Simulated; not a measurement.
# Bi2F6Rb4, PBE: a self-consistent calculation at fixed positions

Program: an electronic-structure code (development build), plane waves with its own PAW datasets. The cell is disordered. It was generated, and needn't be a real material.

## Input

Lengths are in Å, energies in eV and positions fractional. Keys for the starting density, mixing and convergence are left out.

```yaml
crystal:
  lattice:
    - [6.73981, 0.141604, 0.142679]
    - [1.610033, 6.789903, -0.21629]
    - [0.13326, 0.486519, 6.249992]
  atoms:
    - { symbol: Bi, position: [0.318404, 0.060287, 0.645895] }
    - { symbol: Bi, position: [0.972571, 0.438791, 0.566102] }
    - { symbol: F, position: [0.674771, 0.689489, 0.527785] }
    - { symbol: F, position: [0.580092, 0.793926, 0.772645] }
    - { symbol: F, position: [0.555646, 0.028913, 0.910712] }
    - { symbol: F, position: [0.703179, 0.832801, 0.248779] }
    - { symbol: F, position: [0.780898, 0.84158, 0.979428] }
    - { symbol: F, position: [0.510373, 0.281609, 0.419109] }
    - { symbol: Rb, position: [0.011406, 0.22639, 0.060919] }
    - { symbol: Rb, position: [0.844547, 0.005834, 0.580313] }
    - { symbol: Rb, position: [0.435429, 0.451332, 0.809571] }
    - { symbol: Rb, position: [0.326978, 0.738561, 0.28969] }
kpoints:
  mp_grid: { grid: [3, 3, 3], shift: [0.0, 0.0, 0.0] }
magnetization:
  spin_polarized: false
scf:
  occupations: { method: fermi_dirac, width: 0.0493 }
  lower_state_search: "off"
hamiltonian:
  pseudopotentials: { kind: paw }
  xc: pbe
basis:
  ecutwfc: 420
```

## Result

- Free energy: -42704.6464 eV per cell, -3558.7205 eV per atom (its zero depends on the PAW datasets)
- Energy extrapolated to zero smearing: -42704.6136 eV per cell
- Valence electrons: 108
- k-points at the start of the run: 14
- Spin: not polarised

Electrons near each atom are the smooth valence density's integral over a sphere (radii in Å: Bi 1.40, F 0.96, Rb 1.40). The spheres may overlap, only waves up to 11 Å⁻¹ are summed, and the values aren't ionic charges.

| Atom | Electrons |
|---|---|
| Bi 1 | 12.78 |
| Bi 2 | 12.87 |
| F 3 | 6.64 |
| F 4 | 6.67 |
| F 5 | 6.66 |
| F 6 | 6.56 |
| F 7 | 6.59 |
| F 8 | 6.62 |
| Rb 9 | 7.49 |
| Rb 10 | 7.53 |
| Rb 11 | 7.50 |
| Rb 12 | 7.48 |

Long-wave Fourier components of the smooth valence density, as its integral over the cell times exp(-iG·r), in electrons:

| h k l | d, Å | Re | Im |
|---|---|---|---|
| 0 1 0 | 6.754 | 12.4 | 4.22 |
| 1 0 0 | 6.525 | -14.0 | 11.8 |
| 0 0 1 | 6.259 | -17.4 | 18.0 |
| 1 1 0 | 5.413 | -27.1 | -7.87 |
| 0 1 1 | 4.685 | 15.0 | 7.74 |
| 1 0 1 | 4.593 | -0.22 | -3.57 |
| 0 1 -1 | 4.503 | 3.43 | -0.27 |
| 1 0 -1 | 4.445 | -4.11 | 8.71 |
| 1 1 1 | 4.219 | 8.44 | -4.59 |
| 1 -1 0 | 4.200 | 6.71 | 14.3 |
| 1 1 -1 | 3.980 | -2.19 | 19.5 |
| 1 -1 -1 | 3.494 | 1.30 | 11.1 |
| 1 -1 1 | 3.482 | 7.38 | 13.5 |
| 0 2 0 | 3.377 | -2.49 | 9.82 |

This state isn't known to be the ground state.
